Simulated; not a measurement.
# Pr4Co4Al2C2, PBE: a self-consistent calculation at fixed positions

Program: an electronic-structure code (development build), plane waves with its own PAW datasets. The cell matches entry 7713550 of the Crystallography Open Database, at 0.980 times its volume per atom.

## Input

Lengths are in Å, energies in eV and positions fractional. Keys for the starting density, mixing and convergence are left out.

```yaml
crystal:
  lattice:
    - [0.0, 0.0, 8.78467561]
    - [-4.10130321, 6.07418004, 0.0]
    - [2.05065161, 3.03709002, -4.39233781]
  atoms:
    - { symbol: Pr, position: [0.44019, 0.75, 0.5] }
    - { symbol: Pr, position: [0.94019, 0.25, 0.5] }
    - { symbol: Pr, position: [0.05981, 0.75, 0.5] }
    - { symbol: Pr, position: [0.55981, 0.25, 0.5] }
    - { symbol: Co, position: [0.146315, 0.146315, 0.29263] }
    - { symbol: Co, position: [0.646315, 0.646315, 0.29263] }
    - { symbol: Co, position: [0.353685, 0.353685, 0.70737] }
    - { symbol: Co, position: [0.853685, 0.853685, 0.70737] }
    - { symbol: Al, position: [0.0, 0.5, 0.0] }
    - { symbol: Al, position: [0.5, 0.0, 0.0] }
    - { symbol: C, position: [0.0, 0.0, 0.0] }
    - { symbol: C, position: [0.5, 0.5, 0.0] }
kpoints:
  mp_grid: { grid: [4, 3, 5], shift: [0.5, 0.5, 0.0] }
magnetization:
  spin_polarized: true
scf:
  occupations: { method: fermi_dirac }
hamiltonian:
  pseudopotentials: { kind: paw }
  xc: pbe
basis:
  ecutwfc: 420
```

## Result

- Free energy: -49824.1164 eV per cell, -4152.0097 eV per atom (its zero depends on the PAW datasets)
- Energy extrapolated to zero smearing: -49823.6677 eV per cell
- Valence electrons: 134
- k-points at the start of the run: 30
- Spin: collinear
- Total spin moment of the cell: about 9.1 μB

Electrons near each atom are the smooth valence density's integral over a sphere (radii in Å: Pr 1.40, Co 1.39, Al 1.40, C 1.06). The spheres may overlap, only waves up to 11 Å⁻¹ are summed, and the values aren't ionic charges. The spin moments are the program's own, from other spheres that don't overlap.

| Atom | Electrons | Spin moment, μB |
|---|---|---|
| Pr 1 | 10.47 | 2.01 |
| Pr 2 | 10.47 | 2.01 |
| Pr 3 | 10.47 | 2.01 |
| Pr 4 | 10.47 | 2.01 |
| Co 5 | 17.23 | -0.05 |
| Co 6 | 17.23 | -0.05 |
| Co 7 | 17.23 | -0.05 |
| Co 8 | 17.23 | -0.05 |
| Al 9 | 2.34 | 0.00 |
| Al 10 | 2.34 | 0.00 |
| C 11 | 3.98 | 0.00 |
| C 12 | 3.98 | 0.00 |

Long-wave Fourier components of the smooth valence density, as its integral over the cell times exp(-iG·r), in electrons:

| h k l | d, Å | Re | Im |
|---|---|---|---|
| 1 1 0 | 4.996 | 0.75 | 0.00 |
| 1 -1 -1 | 4.996 | 0.76 | 0.00 |
| 2 0 -1 | 4.392 | 43.4 | 0.00 |
| 1 -1 0 | 3.716 | 48.5 | 0.00 |
| 1 1 -1 | 3.716 | 48.5 | 0.00 |
| 0 0 1 | 3.399 | -33.7 | 0.00 |
| 0 2 0 | 3.399 | -33.7 | 0.00 |
| 0 2 1 | 3.037 | -14.8 | 0.00 |
| 2 0 0 | 2.688 | 6.12 | 0.00 |
| 2 0 -2 | 2.688 | 6.12 | 0.00 |
| 2 -2 -1 | 2.688 | 6.12 | 0.00 |
| 2 2 -1 | 2.688 | 6.11 | 0.00 |
| 3 1 -1 | 2.638 | -25.4 | 0.00 |
| 3 -1 -2 | 2.638 | -25.4 | 0.00 |

This state isn't known to be the ground state. An open f shell has many self-consistent states, and a run often ends in a higher one.
